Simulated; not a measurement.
# Cs4Se6Ge2, a composed functional: a self-consistent calculation at fixed positions

Program: an electronic-structure code (development build), plane waves with its own PAW datasets. The cell is a known structure type with other elements put in, then strained and with its atoms displaced. It was generated, and needn't be a real material.

## Input

Lengths are in Å, energies in eV and positions fractional. Keys for the starting density, mixing and convergence are left out.

```yaml
crystal:
  lattice:
    - [-0.069156, 6.936463, -0.019653]
    - [6.847985, -3.53554, 0.117153]
    - [-1.438165, 3.503534, -8.060548]
  atoms:
    - { symbol: Cs, position: [0.808291, 0.442662, 0.816059] }
    - { symbol: Cs, position: [0.178214, 0.588442, 0.181428] }
    - { symbol: Se, position: [0.116477, 0.815832, 0.593606] }
    - { symbol: Se, position: [0.892513, 0.192074, 0.415329] }
    - { symbol: Ge, position: [0.13813, 0.08179, 0.813057] }
    - { symbol: Ge, position: [0.861727, 0.936474, 0.172879] }
    - { symbol: Se, position: [0.292496, 0.008413, 0.998811] }
    - { symbol: Se, position: [0.722351, 0.001706, 0.987372] }
    - { symbol: Cs, position: [0.578092, 0.8069, 0.632483] }
    - { symbol: Cs, position: [0.440192, 0.189694, 0.36299] }
    - { symbol: Se, position: [0.293094, 0.370261, 0.768769] }
    - { symbol: Se, position: [0.686111, 0.636241, 0.232073] }
kpoints:
  mp_grid: { grid: [3, 3, 3], shift: [0.5, 0.5, 0.5] }
magnetization:
  spin_polarized: false
scf:
  occupations: { method: fermi_dirac }
  lower_state_search: "off"
hamiltonian:
  pseudopotentials: { kind: paw }
  xc: { exchange: rpbe, correlation: lyp }
basis:
  ecutwfc: 420
```

## Result

- Free energy: -64162.4134 eV per cell, -5346.8678 eV per atom (its zero depends on the PAW datasets)
- Energy extrapolated to zero smearing: -64162.4127 eV per cell
- Valence electrons: 160
- k-points at the start of the run: 14
- Spin: not polarised

Electrons near each atom are the smooth valence density's integral over a sphere (radii in Å: Cs 1.40, Se 1.40, Ge 1.40). The spheres may overlap, only waves up to 11 Å⁻¹ are summed, and the values aren't ionic charges.

| Atom | Electrons |
|---|---|
| Cs 1 | 6.73 |
| Cs 2 | 6.73 |
| Se 3 | 15.15 |
| Se 4 | 15.08 |
| Ge 5 | 13.36 |
| Ge 6 | 13.12 |
| Se 7 | 15.02 |
| Se 8 | 15.08 |
| Cs 9 | 6.75 |
| Cs 10 | 6.74 |
| Se 11 | 15.38 |
| Se 12 | 15.24 |

Long-wave Fourier components of the smooth valence density, as its integral over the cell times exp(-iG·r), in electrons:

| h k l | d, Å | Re | Im |
|---|---|---|---|
| 0 0 1 | 8.027 | 15.2 | 2.39 |
| 0 1 0 | 6.693 | 36.1 | -0.83 |
| 1 -1 1 | 5.974 | 19.3 | 1.36 |
| 1 0 0 | 5.872 | 15.6 | -0.06 |
| 0 1 -1 | 5.691 | 5.71 | -0.67 |
| 1 -1 0 | 5.618 | 25.4 | 2.22 |
| 1 0 1 | 5.564 | 28.4 | 2.55 |
| 0 1 1 | 4.724 | 30.7 | 0.55 |
| 1 -1 2 | 4.249 | -45.2 | -0.81 |
| 1 0 -1 | 4.198 | -46.4 | -1.22 |
| 0 0 2 | 4.014 | -9.61 | 0.35 |
| 1 -1 -1 | 3.881 | 0.99 | -0.44 |
| 1 0 2 | 3.874 | -0.02 | 0.80 |
| 1 -2 1 | 3.824 | 5.83 | 0.37 |

This state isn't known to be the ground state.
